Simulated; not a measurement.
# Pb2Ti2O6, PBE +U: a self-consistent calculation at fixed positions

Program: an electronic-structure code (development build), plane waves with its own PAW datasets. The cell matches entry 2107524 of the Crystallography Open Database, at 1.038 times its volume per atom.

## Input

Lengths are in Å, energies in eV and positions fractional. Keys for the starting density, mixing and convergence are left out.

```yaml
crystal:
  lattice:
    - [3.97064207, 3.97064207, 0.0]
    - [0.0, 3.97064207, 4.15433401]
    - [3.97064207, 0.0, 4.15433401]
  atoms:
    - { symbol: Pb, position: [0.0, 0.0, 0.0] }
    - { symbol: Pb, position: [0.5, 0.5, 0.5] }
    - { symbol: Ti, position: [0.23375, 0.26625, 0.26625] }
    - { symbol: Ti, position: [0.73375, 0.76625, 0.76625] }
    - { symbol: O, position: [0.452, 0.048, 0.048] }
    - { symbol: O, position: [0.952, 0.548, 0.548] }
    - { symbol: O, position: [0.452, 0.548, 0.048] }
    - { symbol: O, position: [0.952, 0.048, 0.548] }
    - { symbol: O, position: [0.452, 0.048, 0.548] }
    - { symbol: O, position: [0.952, 0.548, 0.048] }
kpoints:
  mp_grid: { grid: [4, 4, 4], shift: [0.0, 0.5, 0.5] }
magnetization:
  spin_polarized: true
scf:
  occupations: { method: methfessel_paxton, width: 0.0175 }
hamiltonian:
  pseudopotentials: { kind: paw }
  xc: pbe
  hubbard: { projectors: atomic, sites: [{ species: Ti, l: d, u_eff: 3.39 }] }
basis:
  ecutwfc: 420
```

## Result

- Free energy: -32217.1809 eV per cell, -3221.7181 eV per atom (its zero depends on the PAW datasets)
- Energy extrapolated to zero smearing: -32217.1809 eV per cell
- Valence electrons: 88
- k-points at the start of the run: 11
- Spin: collinear, with every site's spin moment under 0.01 μB

Electrons near each atom are the smooth valence density's integral over a sphere (radii in Å: Pb 1.40, Ti 1.40, O 0.95). The spheres may overlap, only waves up to 11 Å⁻¹ are summed, and the values aren't ionic charges.

| Atom | Electrons |
|---|---|
| Pb 1 | 11.79 |
| Pb 2 | 11.79 |
| Ti 3 | 11.73 |
| Ti 4 | 11.73 |
| O 5 | 5.68 |
| O 6 | 5.68 |
| O 7 | 5.69 |
| O 8 | 5.69 |
| O 9 | 5.69 |
| O 10 | 5.69 |

Long-wave Fourier components of the smooth valence density, as its integral over the cell times exp(-iG·r), in electrons:

| h k l | d, Å | Re | Im |
|---|---|---|---|
| 0 1 1 | 4.154 | -6.49 | 9.38 |
| 1 0 1 | 3.971 | -8.62 | 0.00 |
| 1 1 0 | 3.971 | -8.62 | 0.00 |
| 1 2 1 | 2.870 | 20.5 | 2.19 |
| 1 0 -1 | 2.870 | 20.5 | -2.19 |
| 1 1 2 | 2.870 | 20.5 | 2.19 |
| 1 -1 0 | 2.870 | 20.5 | -2.19 |
| 0 1 -1 | 2.808 | 18.7 | 0.00 |
| 2 1 1 | 2.808 | 18.7 | 0.00 |
| 0 0 2 | 2.326 | 17.8 | -10.2 |
| 0 2 0 | 2.326 | 17.8 | -10.2 |
| 2 0 0 | 2.326 | 17.8 | 10.2 |
| 2 2 2 | 2.326 | 17.8 | -10.2 |
| 0 2 2 | 2.077 | 25.1 | -21.9 |

This state isn't known to be the ground state.
